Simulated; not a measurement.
# In4Eu2, a composed functional: a self-consistent calculation at fixed positions

Program: an electronic-structure code (development build), plane waves with its own PAW datasets. The cell is a slab in vacuum. It was generated, and needn't be a real material.

## Input

Lengths are in Å, energies in eV and positions fractional. Keys for the starting density, mixing and convergence are left out.

```yaml
crystal:
  lattice:
    - [7.842773, 0.0, 0.0]
    - [0.137514, -5.18736, 0.0]
    - [0.0, 0.0, 20.15474711]
  atoms:
    - { symbol: In, position: [0.454187, 0.262016, 0.57826313], spin: 0.0 }
    - { symbol: In, position: [0.94572, 0.274845, 0.42173687], spin: 0.0 }
    - { symbol: In, position: [0.049063, 0.265773, 0.57569484], spin: 0.0 }
    - { symbol: In, position: [0.531921, 0.228287, 0.4341371], spin: 0.0 }
    - { symbol: Eu, position: [0.255285, 0.763406, 0.49843499], spin: 7.0 }
    - { symbol: Eu, position: [0.72673, 0.760427, 0.50880857], spin: 7.0 }
kpoints:
  mp_grid: { grid: [3, 4, 1], shift: [0.5, 0.0, 0.0] }
magnetization:
  spin_polarized: true
scf:
  occupations: { method: gaussian, width: 0.0413 }
hamiltonian:
  pseudopotentials: { kind: paw }
  xc: { exchange: rpw86, correlation: none }
efield:
  axis: 3
  dipole_correction: true
basis:
  ecutwfc: 420
```

## Result

- Free energy: -39763.4272 eV per cell, -6627.2379 eV per atom (its zero depends on the PAW datasets)
- Energy extrapolated to zero smearing: -39763.4249 eV per cell
- Valence electrons: 86
- k-points at the start of the run: 7
- Spin: collinear
- Total spin moment of the cell: about 17.1 μB

Electrons near each atom are the smooth valence density's integral over a sphere (radii in Å: In 1.40, Eu 1.40). The spheres may overlap, only waves up to 11 Å⁻¹ are summed, and the values aren't ionic charges. The spin moments are the program's own, from other spheres that don't overlap.

| Atom | Electrons | Spin moment, μB |
|---|---|---|
| In 1 | 11.40 | 0.13 |
| In 2 | 11.33 | 0.17 |
| In 3 | 11.36 | 0.18 |
| In 4 | 11.41 | 0.13 |
| Eu 5 | 14.76 | 7.11 |
| Eu 6 | 14.75 | 7.04 |

Long-wave Fourier components of the smooth valence density, as its integral over the cell times exp(-iG·r), in electrons:

| h k l | d, Å | Re | Im |
|---|---|---|---|
| 0 0 1 | 20.155 | -79.0 | 1.47 |
| 0 0 2 | 10.077 | 60.5 | -2.39 |
| 1 0 0 | 7.840 | -3.28 | -0.79 |
| 1 0 1 | 7.307 | 8.49 | -0.22 |
| 1 0 -1 | 7.307 | -1.55 | 1.57 |
| 0 0 3 | 6.718 | -36.6 | 2.49 |
| 1 0 2 | 6.188 | -12.2 | 0.78 |
| 1 0 -2 | 6.188 | 4.46 | -1.54 |
| 0 1 0 | 5.187 | -0.01 | -14.9 |
| 1 0 3 | 5.101 | 13.3 | -0.49 |
| 1 0 -3 | 5.101 | -4.74 | 0.58 |
| 0 0 4 | 5.039 | 14.2 | -1.89 |
| 0 1 1 | 5.024 | -0.22 | 9.68 |
| 0 1 -1 | 5.024 | -0.30 | 10.9 |

This state isn't known to be the ground state.
